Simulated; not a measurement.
# Zn2W2O8, r2SCAN: a self-consistent calculation at fixed positions

Program: an electronic-structure code (development build), plane waves with its own PAW datasets. The cell is strained, with displaced atoms. It was generated, and needn't be a real material.

## Input

Lengths are in Å, energies in eV and positions fractional. Keys for the starting density, mixing and convergence are left out.

```yaml
crystal:
  lattice:
    - [4.71665651, -0.03495576, 0.00723644]
    - [-0.04260738, 5.82982838, 0.08585175]
    - [-0.04706637, 0.07434576, 5.03500565]
  atoms:
    - { symbol: Zn, position: [0.54737663, 0.66997823, 0.25178395] }
    - { symbol: Zn, position: [0.504209, 0.31969717, 0.73848857] }
    - { symbol: W, position: [0.98850441, 0.19382175, 0.25340467] }
    - { symbol: W, position: [0.00679188, 0.8423282, 0.77130966] }
    - { symbol: O, position: [0.23799824, 0.34362618, 0.37894069] }
    - { symbol: O, position: [0.73995444, 0.36044608, 0.12424246] }
    - { symbol: O, position: [0.78245527, 0.63063841, 0.58515642] }
    - { symbol: O, position: [0.22720237, 0.66098138, 0.90533257] }
    - { symbol: O, position: [0.24058641, 0.88995696, 0.44764237] }
    - { symbol: O, position: [0.77520508, 0.88907256, 0.03431572] }
    - { symbol: O, position: [0.804454, 0.09878827, 0.53536593] }
    - { symbol: O, position: [0.20264907, 0.11291127, 0.98544728] }
kpoints:
  mp_grid: { grid: [4, 3, 4], shift: [0.5, 0.5, 0.5] }
magnetization:
  spin_polarized: false
scf:
  occupations: { method: fermi_dirac }
  lower_state_search: "off"
hamiltonian:
  pseudopotentials: { kind: paw }
  xc: r2scan
basis:
  ecutwfc: 500
```

## Result

- Free energy: -31994.7120 eV per cell, -2666.2260 eV per atom (its zero depends on the PAW datasets)
- Energy extrapolated to zero smearing: -31994.7120 eV per cell
- Valence electrons: 100
- k-points at the start of the run: 24
- Spin: not polarised

Electrons near each atom are the smooth valence density's integral over a sphere (radii in Å: Zn 1.40, W 1.40, O 0.95). The spheres may overlap, only waves up to 11 Å⁻¹ are summed, and the values aren't ionic charges.

| Atom | Electrons |
|---|---|
| Zn 1 | 11.30 |
| Zn 2 | 10.85 |
| W 3 | 15.42 |
| W 4 | 14.28 |
| O 5 | 6.06 |
| O 6 | 6.00 |
| O 7 | 5.76 |
| O 8 | 5.98 |
| O 9 | 5.71 |
| O 10 | 5.93 |
| O 11 | 5.96 |
| O 12 | 5.92 |

Long-wave Fourier components of the smooth valence density, as its integral over the cell times exp(-iG·r), in electrons:

| h k l | d, Å | Re | Im |
|---|---|---|---|
| 0 1 0 | 5.827 | 4.51 | -1.17 |
| 0 0 1 | 5.033 | 0.22 | -3.19 |
| 1 0 0 | 4.716 | 7.26 | 3.31 |
| 0 1 1 | 3.866 | -5.19 | 4.34 |
| 0 1 -1 | 3.755 | 7.55 | -0.41 |
| 1 -1 0 | 3.692 | 19.2 | -2.23 |
| 1 1 0 | 3.640 | 16.5 | -2.73 |
| 1 0 -1 | 3.454 | -1.28 | -1.68 |
| 1 0 1 | 3.429 | 3.66 | -0.36 |
| 1 -1 -1 | 3.013 | -25.2 | 1.61 |
| 1 1 1 | 2.968 | -27.7 | 5.13 |
| 1 -1 1 | 2.943 | 25.8 | -2.27 |
| 1 1 -1 | 2.932 | 29.7 | -1.73 |
| 0 2 0 | 2.914 | -18.9 | 1.36 |

This state isn't known to be the ground state.
